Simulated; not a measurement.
# Ge4Rh4Tb2, PBE: a self-consistent calculation at fixed positions

Program: an electronic-structure code (development build), plane waves with its own PAW datasets. The cell is strained, with displaced atoms. It was generated, and needn't be a real material.

## Input

Lengths are in Å, energies in eV and positions fractional. Keys for the starting density, mixing and convergence are left out.

```yaml
crystal:
  lattice:
    - [-1.981146, 1.966107, 5.113746]
    - [4.124516, 0.069741, 0.037047]
    - [0.139482, 8.461752, -0.183403]
  atoms:
    - { symbol: Ge, position: [0.735607, 0.342281, 0.29752] }
    - { symbol: Ge, position: [0.809312, 0.394315, 0.803479] }
    - { symbol: Ge, position: [0.166923, 0.572614, 0.207937] }
    - { symbol: Ge, position: [0.213325, 0.699994, 0.699634] }
    - { symbol: Rh, position: [0.480243, 0.232848, 0.677685] }
    - { symbol: Rh, position: [0.515324, 0.222802, 0.101178] }
    - { symbol: Rh, position: [0.537877, 0.740305, 0.896318] }
    - { symbol: Rh, position: [0.454561, 0.694433, 0.380573] }
    - { symbol: Tb, position: [0.000588, 0.93865, 0.977364] }
    - { symbol: Tb, position: [0.001678, 0.012748, 0.496161] }
kpoints:
  mp_grid: { grid: [4, 5, 3], shift: [0.5, 0.0, 0.5] }
magnetization:
  spin_polarized: false
scf:
  occupations: { method: fermi_dirac }
  lower_state_search: "off"
hamiltonian:
  pseudopotentials: { kind: paw }
  xc: pbe
basis:
  ecutwfc: 420
```

## Result

- Free energy: -62673.5673 eV per cell, -6267.3567 eV per atom (its zero depends on the PAW datasets)
- Energy extrapolated to zero smearing: -62672.6913 eV per cell
- Valence electrons: 162
- k-points at the start of the run: 30
- Spin: not polarised

Electrons near each atom are the smooth valence density's integral over a sphere (radii in Å: Ge 1.40, Rh 1.40, Tb 1.40). The spheres may overlap, only waves up to 11 Å⁻¹ are summed, and the values aren't ionic charges.

| Atom | Electrons |
|---|---|
| Ge 1 | 13.31 |
| Ge 2 | 13.67 |
| Ge 3 | 13.23 |
| Ge 4 | 13.66 |
| Rh 5 | 16.38 |
| Rh 6 | 16.34 |
| Rh 7 | 16.34 |
| Rh 8 | 16.28 |
| Tb 9 | 16.98 |
| Tb 10 | 16.84 |

Long-wave Fourier components of the smooth valence density, as the integral over the cell of the density times exp(-iG·r), in electrons:

| h k l | d, Å | Re | Im |
|---|---|---|---|
| 0 0 1 | 7.949 | 6.46 | 5.34 |
| 1 0 1 | 5.232 | -4.39 | 9.32 |
| 1 0 0 | 5.174 | -13.2 | -0.24 |
| 0 0 2 | 3.974 | -8.92 | 8.44 |
| 0 1 0 | 3.855 | -3.06 | 2.91 |
| 1 0 2 | 3.853 | -5.21 | 1.70 |
| 1 -1 0 | 3.805 | -10.2 | -9.71 |
| 1 0 -1 | 3.784 | -3.02 | 7.34 |
| 0 1 1 | 3.694 | -3.93 | 9.18 |
| 1 -1 1 | 3.579 | 8.68 | -5.29 |
| 1 -1 -1 | 3.302 | -10.2 | -10.5 |
| 0 1 -1 | 3.280 | 3.78 | -5.82 |
| 0 1 2 | 3.002 | 17.3 | 5.57 |
| 1 -1 2 | 2.902 | 21.1 | 16.9 |

This state isn't known to be the ground state. Spin polarisation was switched off, and a magnetic state may lie much lower.
